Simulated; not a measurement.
# Cd4B2F2Cl2, PBE: a self-consistent calculation at fixed positions

Program: an electronic-structure code (development build), plane waves with its own PAW datasets. The cell is a known structure type with other elements put in, then strained and with its atoms displaced. It was generated, and needn't be a real material.

## Input

Lengths are in Å, energies in eV and positions fractional. Keys for the starting density, mixing and convergence are left out.

```yaml
crystal:
  lattice:
    - [-5.423066, 0.012924, -0.10603]
    - [0.012924, -5.703552, 0.16939]
    - [0.109762, 2.666101, 5.726435]
  atoms:
    - { symbol: Cd, position: [0.781059, 0.903895, 0.291403] }
    - { symbol: Cd, position: [0.225727, 0.396741, 0.299479] }
    - { symbol: Cd, position: [0.789238, 0.601256, 0.700931] }
    - { symbol: Cd, position: [0.21512, 0.112788, 0.713767] }
    - { symbol: B, position: [3.1e-05, 0.240989, 0.491893] }
    - { symbol: B, position: [0.999178, 0.745752, 0.506641] }
    - { symbol: F, position: [0.516143, 0.25046, 0.502293] }
    - { symbol: F, position: [0.495363, 0.744589, 0.493467] }
    - { symbol: Cl, position: [0.776821, 0.259464, 0.005113] }
    - { symbol: Cl, position: [0.220675, 0.748565, 0.993771] }
kpoints:
  mp_grid: { grid: [4, 4, 3], shift: [0.0, 0.0, 0.5] }
magnetization:
  spin_polarized: false
scf:
  occupations: { method: fermi_dirac }
  lower_state_search: "off"
hamiltonian:
  pseudopotentials: { kind: paw }
  xc: pbe
basis:
  ecutwfc: 420
```

## Result

- Free energy: -37100.0769 eV per cell, -3710.0077 eV per atom (its zero depends on the PAW datasets)
- Energy extrapolated to zero smearing: -37100.0388 eV per cell
- Valence electrons: 114
- k-points at the start of the run: 26
- Spin: not polarised

Electrons near each atom are the smooth valence density's integral over a sphere (radii in Å: Cd 1.40, B 1.15, F 0.96, Cl 1.28). The spheres may overlap, only waves up to 11 Å⁻¹ are summed, and the values aren't ionic charges.

| Atom | Electrons |
|---|---|
| Cd 1 | 18.78 |
| Cd 2 | 18.77 |
| Cd 3 | 18.81 |
| Cd 4 | 18.76 |
| B 5 | 2.68 |
| B 6 | 2.62 |
| F 7 | 6.67 |
| F 8 | 6.66 |
| Cl 9 | 6.14 |
| Cl 10 | 6.14 |

Long-wave Fourier components of the smooth valence density, as its integral over the cell times exp(-iG·r), in electrons:

| h k l | d, Å | Re | Im |
|---|---|---|---|
| 0 0 1 | 5.800 | -25.7 | -0.01 |
| 1 0 0 | 5.420 | 7.85 | 0.25 |
| 0 1 0 | 5.241 | -0.86 | -1.60 |
| 0 1 -1 | 4.992 | 1.10 | 1.17 |
| 1 0 -1 | 4.040 | 5.80 | -2.72 |
| 1 0 1 | 3.884 | 7.49 | 1.08 |
| 1 -1 0 | 3.807 | 26.6 | 0.55 |
| 1 1 0 | 3.730 | -25.7 | 1.27 |
| 1 1 -1 | 3.699 | -27.0 | 0.92 |
| 1 -1 1 | 3.646 | 27.3 | -0.93 |
| 0 1 1 | 3.294 | 1.85 | -0.80 |
| 0 1 -2 | 3.111 | -2.55 | 0.27 |
| 0 0 2 | 2.900 | -24.6 | 1.16 |
| 1 -1 -1 | 2.860 | -53.3 | -0.58 |

This state isn't known to be the ground state.
